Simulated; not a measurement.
# Li2La2Ti2O8, r2SCAN: a self-consistent calculation at fixed positions

Program: an electronic-structure code (development build), plane waves with its own PAW datasets. The cell is a slab in vacuum. It was generated, and needn't be a real material.

## Input

Lengths are in Å, energies in eV and positions fractional. Keys for the starting density, mixing and convergence are left out.

```yaml
crystal:
  lattice:
    - [12.40986, 0.0, 0.0]
    - [-0.094636, -3.837272, 0.0]
    - [0.0, 0.0, 19.17466468]
  atoms:
    - { symbol: Li, position: [0.000835, 0.966236, 0.55449105] }
    - { symbol: Li, position: [0.004416, 0.505094, 0.45218453] }
    - { symbol: La, position: [0.366926, 0.499844, 0.55584821] }
    - { symbol: La, position: [0.62571, 0.976445, 0.44617154] }
    - { symbol: Ti, position: [0.794176, 0.498691, 0.54937739] }
    - { symbol: Ti, position: [0.205499, 0.015044, 0.4500056] }
    - { symbol: O, position: [0.750155, 0.989037, 0.54714676] }
    - { symbol: O, position: [0.748384, 0.5, 0.45253556] }
    - { symbol: O, position: [0.246076, 0.53743, 0.45013553] }
    - { symbol: O, position: [0.240998, 0.965574, 0.55670672] }
    - { symbol: O, position: [0.582807, 0.489758, 0.54918555] }
    - { symbol: O, position: [0.418266, 0.002221, 0.45257773] }
    - { symbol: O, position: [0.950244, 0.507608, 0.55323594] }
    - { symbol: O, position: [0.047735, 0.978253, 0.44329328] }
kpoints:
  mp_grid: { grid: [2, 5, 1], shift: [0.5, 0.5, 0.0] }
magnetization:
  spin_polarized: false
scf:
  occupations: { method: fermi_dirac, width: 0.0396 }
  lower_state_search: "off"
hamiltonian:
  pseudopotentials: { kind: paw }
  xc: r2scan
efield:
  axis: 3
  dipole_correction: true
  amplitude: 0.025
basis:
  ecutwfc: 500
```

## Result

- Free energy: -22511.3197 eV per cell, -1607.9514 eV per atom (its zero depends on the PAW datasets)
- Energy extrapolated to zero smearing: -22511.3197 eV per cell
- Valence electrons: 100
- k-points at the start of the run: 5
- Spin: not polarised

Electrons near each atom are the smooth valence density's integral over a sphere (radii in Å: Li 1.40, La 1.40, Ti 1.40, O 0.95). The spheres may overlap, only waves up to 11 Å⁻¹ are summed, and the values aren't ionic charges.

| Atom | Electrons |
|---|---|
| Li 1 | 3.03 |
| Li 2 | 3.13 |
| La 3 | 8.09 |
| La 4 | 8.11 |
| Ti 5 | 11.25 |
| Ti 6 | 11.09 |
| O 7 | 5.68 |
| O 8 | 5.67 |
| O 9 | 5.69 |
| O 10 | 5.61 |
| O 11 | 5.49 |
| O 12 | 5.50 |
| O 13 | 5.66 |
| O 14 | 5.62 |

Long-wave Fourier components of the smooth valence density, as the integral over the cell of the density times exp(-iG·r), in electrons:

| h k l | d, Å | Re | Im |
|---|---|---|---|
| 0 0 1 | 19.175 | -93.6 | 0.37 |
| 1 0 0 | 12.406 | -0.54 | -0.27 |
| 1 0 1 | 10.416 | -4.30 | 0.07 |
| 1 0 -1 | 10.416 | 5.15 | 0.03 |
| 0 0 2 | 9.587 | 75.8 | -0.60 |
| 1 0 2 | 7.586 | 8.89 | 0.45 |
| 1 0 -2 | 7.586 | -9.26 | 0.60 |
| 0 0 3 | 6.392 | -50.5 | 0.60 |
| 2 0 0 | 6.203 | -20.5 | -1.23 |
| 2 0 1 | 5.902 | 12.1 | 0.65 |
| 2 0 -1 | 5.902 | 26.7 | 1.60 |
| 1 0 3 | 5.682 | -12.6 | -1.08 |
| 1 0 -3 | 5.682 | 12.7 | -1.45 |
| 2 0 2 | 5.208 | -3.12 | -0.05 |

This state isn't known to be the ground state.
